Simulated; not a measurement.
# O6HfNa2H6, a composed functional: a self-consistent calculation at fixed positions

Program: an electronic-structure code (development build), plane waves with its own PAW datasets. The cell is strained, with displaced atoms. It was generated, and needn't be a real material.

## Input

Lengths are in Å, energies in eV and positions fractional. Keys for the starting density, mixing and convergence are left out.

```yaml
crystal:
  lattice:
    - [2.99821, 1.722685, 4.277752]
    - [-3.205827, 1.443969, 4.511287]
    - [-0.345184, -3.54301, 4.532213]
  atoms:
    - { symbol: O, position: [0.594339, 0.863044, 0.284709] }
    - { symbol: O, position: [0.286671, 0.594462, 0.870302] }
    - { symbol: O, position: [0.87062, 0.283175, 0.58552] }
    - { symbol: O, position: [0.426972, 0.137414, 0.699203] }
    - { symbol: O, position: [0.712116, 0.407022, 0.134336] }
    - { symbol: O, position: [0.146064, 0.704871, 0.41575] }
    - { symbol: Hf, position: [0.494495, 0.511723, 0.487397] }
    - { symbol: Na, position: [0.831554, 0.837024, 0.814236] }
    - { symbol: Na, position: [0.170571, 0.179312, 0.157711] }
    - { symbol: H, position: [0.64198, 0.942701, 0.364616] }
    - { symbol: H, position: [0.375426, 0.646891, 0.948935] }
    - { symbol: H, position: [0.936378, 0.373532, 0.638403] }
    - { symbol: H, position: [0.358368, 0.058104, 0.640639] }
    - { symbol: H, position: [0.640017, 0.360887, 0.065193] }
    - { symbol: H, position: [0.055217, 0.618239, 0.375994] }
kpoints:
  mp_grid: { grid: [4, 4, 4], shift: [0.5, 0.0, 0.0] }
magnetization:
  spin_polarized: false
scf:
  occupations: { method: fermi_dirac }
  lower_state_search: "off"
hamiltonian:
  pseudopotentials: { kind: paw }
  xc: { exchange: { rpw86: 0.3, rpbe: 0.7 }, correlation: pbe }
basis:
  ecutwfc: 420
```

## Result

- Free energy: -22259.1916 eV per cell, -1483.9461 eV per atom (its zero depends on the PAW datasets)
- Energy extrapolated to zero smearing: -22259.1916 eV per cell
- Valence electrons: 86
- k-points at the start of the run: 32
- Spin: not polarised

Electrons near each atom are the smooth valence density's integral over a sphere (radii in Å: O 0.95, Hf 1.40, Na 1.40, H 0.66). The spheres may overlap, only waves up to 11 Å⁻¹ are summed, and the values aren't ionic charges.

| Atom | Electrons |
|---|---|
| O 1 | 5.99 |
| O 2 | 5.85 |
| O 3 | 5.93 |
| O 4 | 6.00 |
| O 5 | 6.02 |
| O 6 | 5.98 |
| Hf 7 | 24.77 |
| Na 8 | 8.42 |
| Na 9 | 8.39 |
| H 10 | 1.13 |
| H 11 | 1.05 |
| H 12 | 1.16 |
| H 13 | 1.19 |
| H 14 | 1.50 |
| H 15 | 1.05 |

Long-wave Fourier components of the smooth valence density, as its integral over the cell times exp(-iG·r), in electrons:

| h k l | d, Å | Re | Im |
|---|---|---|---|
| 1 0 0 | 4.921 | -19.6 | -0.44 |
| 0 0 1 | 4.847 | -19.7 | -1.24 |
| 0 1 0 | 4.809 | -19.4 | 1.07 |
| 0 1 1 | 4.446 | 15.4 | 0.70 |
| 1 1 1 | 4.426 | -33.9 | -1.37 |
| 1 0 1 | 3.966 | 15.1 | 2.04 |
| 1 1 0 | 3.953 | 15.7 | 0.11 |
| 1 0 -1 | 3.099 | 17.5 | -1.87 |
| 1 -1 0 | 3.085 | 16.3 | 3.32 |
| 0 1 -1 | 2.874 | 16.6 | -4.16 |
| 1 1 2 | 2.849 | 9.25 | 1.86 |
| 1 2 1 | 2.828 | 7.59 | 0.03 |
| 1 -1 -1 | 2.745 | -5.04 | -0.50 |
| 2 1 1 | 2.731 | 8.02 | 1.98 |

This state isn't known to be the ground state.
